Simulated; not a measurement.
# Ge2H4Cl2F2, a composed functional: a self-consistent calculation at fixed positions

Program: an electronic-structure code (development build), plane waves with its own PAW datasets. The cell is a known structure type with other elements put in, then strained and with its atoms displaced. It was generated, and needn't be a real material.

## Input

Lengths are in Å, energies in eV and positions fractional. Keys for the starting density, mixing and convergence are left out.

```yaml
crystal:
  lattice:
    - [7.313051, -0.086621, -0.042229]
    - [-0.053088, 4.635189, -0.033011]
    - [-1.724699, -0.017882, 5.060924]
  atoms:
    - { symbol: Ge, position: [0.164592, 0.844224, 0.337401] }
    - { symbol: Ge, position: [0.811814, 0.36363, 0.650838] }
    - { symbol: H, position: [0.152103, 0.59293, 0.28692] }
    - { symbol: H, position: [0.838018, 0.081568, 0.708239] }
    - { symbol: H, position: [0.290999, 0.913871, 0.562507] }
    - { symbol: H, position: [0.726468, 0.377965, 0.441597] }
    - { symbol: Cl, position: [0.376059, 0.977045, 0.194945] }
    - { symbol: Cl, position: [0.64507, 0.510434, 0.837556] }
    - { symbol: F, position: [0.010287, 0.029641, 0.277818] }
    - { symbol: F, position: [0.998216, 0.553877, 0.750857] }
kpoints:
  mp_grid: { grid: [2, 3, 2], shift: [0, 0, 0] }
magnetization:
  spin_polarized: false
scf:
  occupations: { method: methfessel_paxton, width: 0.0484 }
hamiltonian:
  pseudopotentials: { kind: paw }
  xc:
    exchange: pbe
    correlation: pbe
    exx: [{ coeff: 0.206, omega: 1.091 }, { coeff: 0.087 }]
basis:
  ecutwfc: 420
```

## Result

The hybrid ran on the mesh above. Its free energy and density were then corrected to a 3×4×4 mesh, by adding the change that a PBE run showed between the two meshes.

- Free energy: -12421.1731 eV per cell, -1242.1173 eV per atom (its zero depends on the PAW datasets)
- Valence electrons: 60
- k-points at the start of the run: 8
- Spin: not polarised

Electrons near each atom are the smooth valence density's integral over a sphere (radii in Å: Ge 1.40, H 0.66, Cl 1.28, F 0.96). The spheres may overlap, only waves up to 11 Å⁻¹ are summed, and the values aren't ionic charges.

| Atom | Electrons |
|---|---|
| Ge 1 | 16.92 |
| Ge 2 | 15.92 |
| H 3 | 1.01 |
| H 4 | 0.85 |
| H 5 | 0.92 |
| H 6 | 1.19 |
| Cl 7 | 6.41 |
| Cl 8 | 6.48 |
| F 9 | 7.21 |
| F 10 | 6.96 |

Long-wave Fourier components of the smooth valence density, as its integral over the cell times exp(-iG·r), in electrons:

| h k l | d, Å | Re | Im |
|---|---|---|---|
| 1 0 0 | 6.907 | 17.0 | 1.01 |
| 0 0 1 | 5.051 | -11.5 | -0.80 |
| 1 0 -1 | 4.918 | 16.2 | 0.53 |
| 0 1 0 | 4.634 | -0.72 | 2.78 |
| 1 -1 0 | 3.897 | -17.2 | -21.0 |
| 1 1 0 | 3.801 | 17.2 | -17.3 |
| 1 0 1 | 3.558 | -30.7 | -0.81 |
| 2 0 0 | 3.453 | -4.04 | -2.14 |
| 0 1 -1 | 3.440 | -12.4 | 27.7 |
| 2 0 -1 | 3.421 | 15.4 | 2.49 |
| 0 1 1 | 3.389 | 10.3 | -26.0 |
| 1 -1 -1 | 3.380 | 11.0 | 14.1 |
| 1 1 -1 | 3.365 | -13.6 | 15.0 |
| 1 -1 1 | 2.856 | 5.15 | -4.06 |

This state isn't known to be the ground state.
